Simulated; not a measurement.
# Au2O2Cs6, PBE: a self-consistent calculation at fixed positions

Program: an electronic-structure code (development build), plane waves with its own PAW datasets. The cell matches entry 1510109 of the Crystallography Open Database, at 0.996 times its volume per atom.

## Input

Lengths are in Å, energies in eV and positions fractional. Keys for the starting density, mixing and convergence are left out.

```yaml
crystal:
  lattice:
    - [7.819781, 0.0, 0.0]
    - [-3.90989, 6.77213, 0.0]
    - [0.0, 0.0, 7.050786]
  atoms:
    - { symbol: Au, position: [0.6667, 0.3333, 0.25] }
    - { symbol: Au, position: [0.3334, 0.6667, 0.75] }
    - { symbol: O, position: [0.0, 0.0, 0.0] }
    - { symbol: O, position: [0.0, 0.0, 0.5] }
    - { symbol: Cs, position: [0.1598, 0.3196, 0.25] }
    - { symbol: Cs, position: [0.8402, 0.1598, 0.75] }
    - { symbol: Cs, position: [0.6804, 0.8402, 0.25] }
    - { symbol: Cs, position: [0.8402, 0.6804, 0.75] }
    - { symbol: Cs, position: [0.1598, 0.8402, 0.25] }
    - { symbol: Cs, position: [0.3196, 0.1598, 0.75] }
kpoints:
  mp_grid: { grid: [3, 3, 3], shift: [0.0, 0.0, 0.0] }
magnetization:
  spin_polarized: false
scf:
  occupations: { method: cold, width: 0.0404 }
  lower_state_search: "off"
hamiltonian:
  pseudopotentials: { kind: paw }
  xc: pbe
basis:
  ecutwfc: 420
```

## Result

- Free energy: -61460.6440 eV per cell, -6146.0644 eV per atom (its zero depends on the PAW datasets)
- Energy extrapolated to zero smearing: -61460.6440 eV per cell
- Valence electrons: 104
- k-points at the start of the run: 8
- Spin: not polarised

Electrons near each atom are the smooth valence density's integral over a sphere (radii in Å: Au 1.40, O 0.95, Cs 1.40). The spheres may overlap, only waves up to 11 Å⁻¹ are summed, and the values aren't ionic charges.

| Atom | Electrons |
|---|---|
| Au 1 | 17.75 |
| Au 2 | 17.75 |
| O 3 | 5.55 |
| O 4 | 5.55 |
| Cs 5 | 6.72 |
| Cs 6 | 6.72 |
| Cs 7 | 6.72 |
| Cs 8 | 6.72 |
| Cs 9 | 6.72 |
| Cs 10 | 6.72 |

Long-wave Fourier components of the smooth valence density, as its integral over the cell times exp(-iG·r), in electrons:

| h k l | d, Å | Re | Im |
|---|---|---|---|
| 0 1 0 | 6.772 | 3.83 | 0.00 |
| 1 0 0 | 6.772 | 3.82 | 0.01 |
| 1 -1 0 | 6.772 | 3.82 | 0.01 |
| 0 1 1 | 4.884 | -18.4 | 0.00 |
| 0 1 -1 | 4.884 | 18.4 | 0.00 |
| 1 0 1 | 4.884 | 18.4 | -0.01 |
| 1 0 -1 | 4.884 | -18.4 | 0.01 |
| 1 -1 1 | 4.884 | -18.4 | 0.01 |
| 1 -1 -1 | 4.884 | 18.4 | -0.01 |
| 1 1 0 | 3.910 | 30.4 | -0.01 |
| 1 -2 0 | 3.910 | 30.4 | -0.01 |
| 2 -1 0 | 3.910 | 30.4 | -0.02 |
| 0 0 2 | 3.525 | -40.3 | 0.00 |
| 0 2 0 | 3.386 | -14.2 | 0.00 |

This state isn't known to be the ground state.
